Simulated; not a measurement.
# N4Cd4Ca2, a composed functional: a self-consistent calculation at fixed positions

Program: an electronic-structure code (development build), plane waves with its own PAW datasets. The cell is a known structure type with other elements put in, then strained and with its atoms displaced. It was generated, and needn't be a real material.

## Input

Lengths are in Å, energies in eV and positions fractional. Keys for the starting density, mixing and convergence are left out.

```yaml
crystal:
  lattice:
    - [-3.141921, 3.079056, 3.778952]
    - [3.137884, -3.166611, 3.846466]
    - [3.202679, 3.227368, -3.84973]
  atoms:
    - { symbol: "N", position: [0.365899, 0.839988, 0.174151] }
    - { symbol: "N", position: [0.829077, 0.681098, 0.507654] }
    - { symbol: "N", position: [0.671134, 0.16023, 0.831035] }
    - { symbol: "N", position: [0.174278, 0.337008, 0.517262] }
    - { symbol: Cd, position: [0.865816, 0.374442, 0.250151] }
    - { symbol: Cd, position: [0.364626, 0.118104, 0.475518] }
    - { symbol: Cd, position: [0.11601, 0.615118, 0.744397] }
    - { symbol: Cd, position: [0.628612, 0.879623, 0.516635] }
    - { symbol: Ca, position: [0.264365, 0.272621, 0.021078] }
    - { symbol: Ca, position: [0.738074, 0.747033, 0.975811] }
kpoints:
  mp_grid: { grid: [4, 4, 4], shift: [0.5, 0.0, 0.0] }
magnetization:
  spin_polarized: false
scf:
  occupations: { method: fermi_dirac }
  lower_state_search: "off"
hamiltonian:
  pseudopotentials: { kind: paw }
  xc: { exchange: slater, correlation: lda }
basis:
  ecutwfc: 420
```

## Result

- Free energy: -37498.2028 eV per cell, -3749.8203 eV per atom (its zero depends on the PAW datasets)
- Energy extrapolated to zero smearing: -37498.1718 eV per cell
- Valence electrons: 120
- k-points at the start of the run: 32
- Spin: not polarised

Electrons near each atom are the smooth valence density's integral over a sphere (radii in Å: N 1.02, Cd 1.40, Ca 1.40). The spheres may overlap, only waves up to 11 Å⁻¹ are summed, and the values aren't ionic charges.

| Atom | Electrons |
|---|---|
| N 1 | 5.18 |
| N 2 | 5.25 |
| N 3 | 5.19 |
| N 4 | 5.24 |
| Cd 5 | 20.06 |
| Cd 6 | 20.25 |
| Cd 7 | 20.25 |
| Cd 8 | 20.75 |
| Ca 9 | 8.42 |
| Ca 10 | 8.43 |

Long-wave Fourier components of the smooth valence density, as its integral over the cell times exp(-iG·r), in electrons:

| h k l | d, Å | Re | Im |
|---|---|---|---|
| 0 1 -1 | 4.913 | 2.61 | 0.72 |
| 1 0 -1 | 4.876 | 2.00 | -1.77 |
| 0 1 0 | 4.873 | -0.48 | -0.33 |
| 1 0 0 | 4.805 | -1.15 | 1.44 |
| 0 0 1 | 4.514 | -23.2 | -0.06 |
| 1 -1 0 | 4.428 | -21.7 | 1.21 |
| 1 1 -1 | 3.812 | 64.3 | 2.70 |
| 1 -1 -1 | 3.170 | 8.50 | 0.39 |
| 1 -1 1 | 3.152 | -0.14 | 1.15 |
| 1 1 -2 | 2.937 | -40.0 | 0.58 |
| 0 2 -1 | 2.911 | -38.3 | -0.04 |
| 1 1 0 | 2.889 | -41.5 | 0.06 |
| 2 0 -1 | 2.867 | -40.5 | -0.68 |
| 0 1 -2 | 2.683 | 23.7 | -1.18 |

This state isn't known to be the ground state.
